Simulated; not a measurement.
# Cu2Y2O4, r2SCAN +U: a self-consistent calculation at fixed positions

Program: an electronic-structure code (development build), plane waves with its own PAW datasets. The cell is a known structure type with other elements put in, at an estimated volume. It was generated, and needn't be a real material.

## Input

Lengths are in Å, energies in eV and positions fractional. Keys for the starting density, mixing and convergence are left out.

```yaml
crystal:
  lattice:
    - [1.700367, 2.945119, 0.0]
    - [-1.700367, 2.945119, 0.0]
    - [0.0, 0.0, 11.756829]
  atoms:
    - { symbol: Cu, position: [0.3333, 0.3334, 0.25] }
    - { symbol: Cu, position: [0.6666, 0.6667, 0.75] }
    - { symbol: "Y", position: [0.0, 0.0, 0.0] }
    - { symbol: "Y", position: [0.0, 0.0, 0.5] }
    - { symbol: O, position: [0.3333, 0.3334, 0.0816] }
    - { symbol: O, position: [0.6666, 0.6667, 0.5816] }
    - { symbol: O, position: [0.3333, 0.3334, 0.4184] }
    - { symbol: O, position: [0.6667, 0.6667, 0.9184] }
kpoints:
  mp_grid: { grid: [6, 6, 2], shift: [0.0, 0.0, 0.5] }
magnetization:
  spin_polarized: false
scf:
  occupations: { method: fermi_dirac }
  lower_state_search: "off"
hamiltonian:
  pseudopotentials: { kind: paw }
  xc: r2scan
  hubbard:
    projectors: all-electron-ortho-atomic
    sites: [{ species: Cu, l: d, u_eff: 3.62 }]
basis:
  ecutwfc: 500
```

## Result

- Free energy: -23264.4988 eV per cell, -2908.0623 eV per atom (its zero depends on the PAW datasets)
- Energy extrapolated to zero smearing: -23264.4988 eV per cell
- Valence electrons: 84
- k-points at the start of the run: 36
- Spin: not polarised

Electrons near each atom are the smooth valence density's integral over a sphere (radii in Å: Cu 1.40, Y 1.40, O 0.95). The spheres may overlap, only waves up to 11 Å⁻¹ are summed, and the values aren't ionic charges.

| Atom | Electrons |
|---|---|
| Cu 1 | 18.40 |
| Cu 2 | 18.40 |
| Y 3 | 9.31 |
| Y 4 | 9.31 |
| O 5 | 5.80 |
| O 6 | 5.80 |
| O 7 | 5.80 |
| O 8 | 5.80 |

Eigenvalues of the Hubbard occupation matrices (for one spin):

- Cu 1 3d: 0.90 1.00 1.00 1.00 1.00
- Cu 2 3d: 0.90 1.00 1.00 1.00 1.00

Long-wave Fourier components of the smooth valence density, as its integral over the cell times exp(-iG·r), in electrons:

| h k l | d, Å | Re | Im |
|---|---|---|---|
| 0 0 2 | 5.878 | -5.88 | 0.00 |
| 0 1 0 | 2.945 | -13.2 | 0.01 |
| 1 0 0 | 2.945 | -13.2 | -0.01 |
| 1 1 0 | 2.945 | -13.2 | 0.00 |
| 0 0 4 | 2.939 | 31.1 | 0.00 |
| 0 1 1 | 2.857 | -32.2 | 0.01 |
| 0 1 -1 | 2.857 | 32.2 | -0.01 |
| 1 0 1 | 2.857 | -32.2 | -0.01 |
| 1 0 -1 | 2.857 | 32.2 | 0.01 |
| 1 1 1 | 2.857 | 32.2 | 0.00 |
| 1 1 -1 | 2.857 | -32.2 | 0.00 |
| 0 1 2 | 2.633 | 18.5 | 0.00 |
| 0 1 -2 | 2.633 | 18.5 | 0.00 |
| 1 0 2 | 2.633 | 18.5 | 0.01 |

This state isn't known to be the ground state.
